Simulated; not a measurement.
# Cu2Sc2O4, PBE: a self-consistent calculation at fixed positions

Program: an electronic-structure code (development build), plane waves with its own PAW datasets. The cell is disordered. It was generated, and needn't be a real material.

## Input

Lengths are in Å, energies in eV and positions fractional. Keys for the starting density, mixing and convergence are left out.

```yaml
crystal:
  lattice:
    - [3.991059, 0.304522, 0.414155]
    - [-1.166989, 5.114844, -0.034175]
    - [-0.044501, 0.568609, 5.195448]
  atoms:
    - { symbol: Cu, position: [0.726833, 0.883306, 0.784961] }
    - { symbol: Cu, position: [0.695861, 0.347796, 0.60525] }
    - { symbol: Sc, position: [0.478274, 0.754397, 0.329144] }
    - { symbol: Sc, position: [0.178301, 0.487019, 0.910929] }
    - { symbol: O, position: [0.943203, 0.088781, 0.408296] }
    - { symbol: O, position: [0.357293, 0.173689, 0.370771] }
    - { symbol: O, position: [0.736414, 0.276028, 0.207945] }
    - { symbol: O, position: [0.064512, 0.88137, 0.06991] }
kpoints:
  mp_grid: { grid: [5, 4, 4], shift: [0.0, 0.5, 0.5] }
magnetization:
  spin_polarized: false
scf:
  occupations: { method: fermi_dirac }
  lower_state_search: "off"
hamiltonian:
  pseudopotentials: { kind: paw }
  xc: pbe
basis:
  ecutwfc: 420
```

## Result

- Free energy: -19783.6379 eV per cell, -2472.9547 eV per atom (its zero depends on the PAW datasets)
- Energy extrapolated to zero smearing: -19783.5621 eV per cell
- Valence electrons: 84
- k-points at the start of the run: 40
- Spin: not polarised

Electrons near each atom are the smooth valence density's integral over a sphere (radii in Å: Cu 1.40, Sc 1.40, O 0.95). The spheres may overlap, only waves up to 11 Å⁻¹ are summed, and the values aren't ionic charges.

| Atom | Electrons |
|---|---|
| Cu 1 | 18.43 |
| Cu 2 | 18.69 |
| Sc 3 | 9.38 |
| Sc 4 | 9.44 |
| O 5 | 5.54 |
| O 6 | 5.54 |
| O 7 | 5.54 |
| O 8 | 5.50 |

Long-wave Fourier components of the smooth valence density, as its integral over the cell times exp(-iG·r), in electrons:

| h k l | d, Å | Re | Im |
|---|---|---|---|
| 0 0 1 | 5.163 | -8.36 | 10.0 |
| 0 1 0 | 5.152 | 4.59 | -3.67 |
| 1 0 0 | 3.952 | -6.16 | 24.1 |
| 0 1 1 | 3.884 | -1.89 | 12.4 |
| 0 1 -1 | 3.449 | 5.10 | 17.8 |
| 1 -1 0 | 3.409 | -1.85 | 7.26 |
| 1 0 1 | 3.335 | -7.71 | -11.8 |
| 1 0 -1 | 2.972 | 29.1 | -11.4 |
| 1 1 0 | 2.919 | 8.65 | 5.31 |
| 1 -1 1 | 2.877 | -2.03 | 12.6 |
| 1 -1 -1 | 2.814 | 9.64 | 6.62 |
| 1 1 1 | 2.728 | -25.0 | 4.00 |
| 0 0 2 | 2.581 | -8.93 | 4.32 |
| 0 2 0 | 2.576 | -6.93 | 25.9 |

This state isn't known to be the ground state.
